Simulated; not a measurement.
# Ru2LuSi2, a composed functional: a self-consistent calculation at fixed positions

Program: an electronic-structure code (development build), plane waves with its own PAW datasets. The cell is a known structure type with other elements put in, then strained and with its atoms displaced. It was generated, and needn't be a real material.

## Input

Lengths are in Å, energies in eV and positions fractional. Keys for the starting density, mixing and convergence are left out.

```yaml
crystal:
  lattice:
    - [-0.014461, 3.969205, -0.141297]
    - [4.01248, -0.014461, -0.037604]
    - [2.042702, 2.141546, -4.908052]
  atoms:
    - { symbol: Ru, position: [0.768661, 0.231324, 0.518571] }
    - { symbol: Ru, position: [0.267513, 0.773953, 0.451434] }
    - { symbol: Lu, position: [0.939045, 0.93095, 0.033851] }
    - { symbol: Si, position: [0.355371, 0.380714, 0.247114] }
    - { symbol: Si, position: [0.646769, 0.625876, 0.739991] }
kpoints:
  mp_grid: { grid: [5, 5, 4], shift: [0.5, 0.0, 0.0] }
magnetization:
  spin_polarized: false
scf:
  occupations: { method: cold, width: 0.0386 }
  lower_state_search: "off"
hamiltonian:
  pseudopotentials: { kind: paw }
  xc: { exchange: { pbe: 0.81, b88: 0.19 }, correlation: lyp }
basis:
  ecutwfc: 420
```

## Result

- Free energy: -27762.0851 eV per cell, -5552.4170 eV per atom (its zero depends on the PAW datasets)
- Energy extrapolated to zero smearing: -27762.0849 eV per cell
- Valence electrons: 65
- k-points at the start of the run: 51
- Spin: not polarised

Electrons near each atom are the smooth valence density's integral over a sphere (radii in Å: Ru 1.40, Lu 1.40, Si 1.40). The spheres may overlap, only waves up to 11 Å⁻¹ are summed, and the values aren't ionic charges.

| Atom | Electrons |
|---|---|
| Ru 1 | 15.79 |
| Ru 2 | 15.81 |
| Lu 3 | 23.02 |
| Si 4 | 4.60 |
| Si 5 | 4.25 |

Long-wave Fourier components of the smooth valence density, as its integral over the cell times exp(-iG·r), in electrons:

| h k l | d, Å | Re | Im |
|---|---|---|---|
| 0 0 1 | 4.809 | -4.95 | -6.90 |
| 1 0 1 | 3.757 | 11.1 | 3.30 |
| 0 1 1 | 3.728 | 18.1 | 4.35 |
| 0 1 0 | 3.678 | 17.9 | 8.05 |
| 1 0 0 | 3.577 | 15.5 | 7.07 |
| 1 -1 0 | 2.831 | 0.33 | 0.98 |
| 1 1 1 | 2.808 | -2.76 | 10.1 |
| 1 0 2 | 2.582 | 23.4 | -0.06 |
| 0 1 2 | 2.528 | 11.8 | -0.60 |
| 1 1 2 | 2.494 | 29.4 | 6.70 |
| 0 1 -1 | 2.482 | 7.58 | 9.67 |
| 1 -1 1 | 2.479 | 29.6 | -3.99 |
| 1 0 -1 | 2.412 | 16.1 | 7.61 |
| 0 0 2 | 2.405 | 25.9 | -3.58 |

This state isn't known to be the ground state.
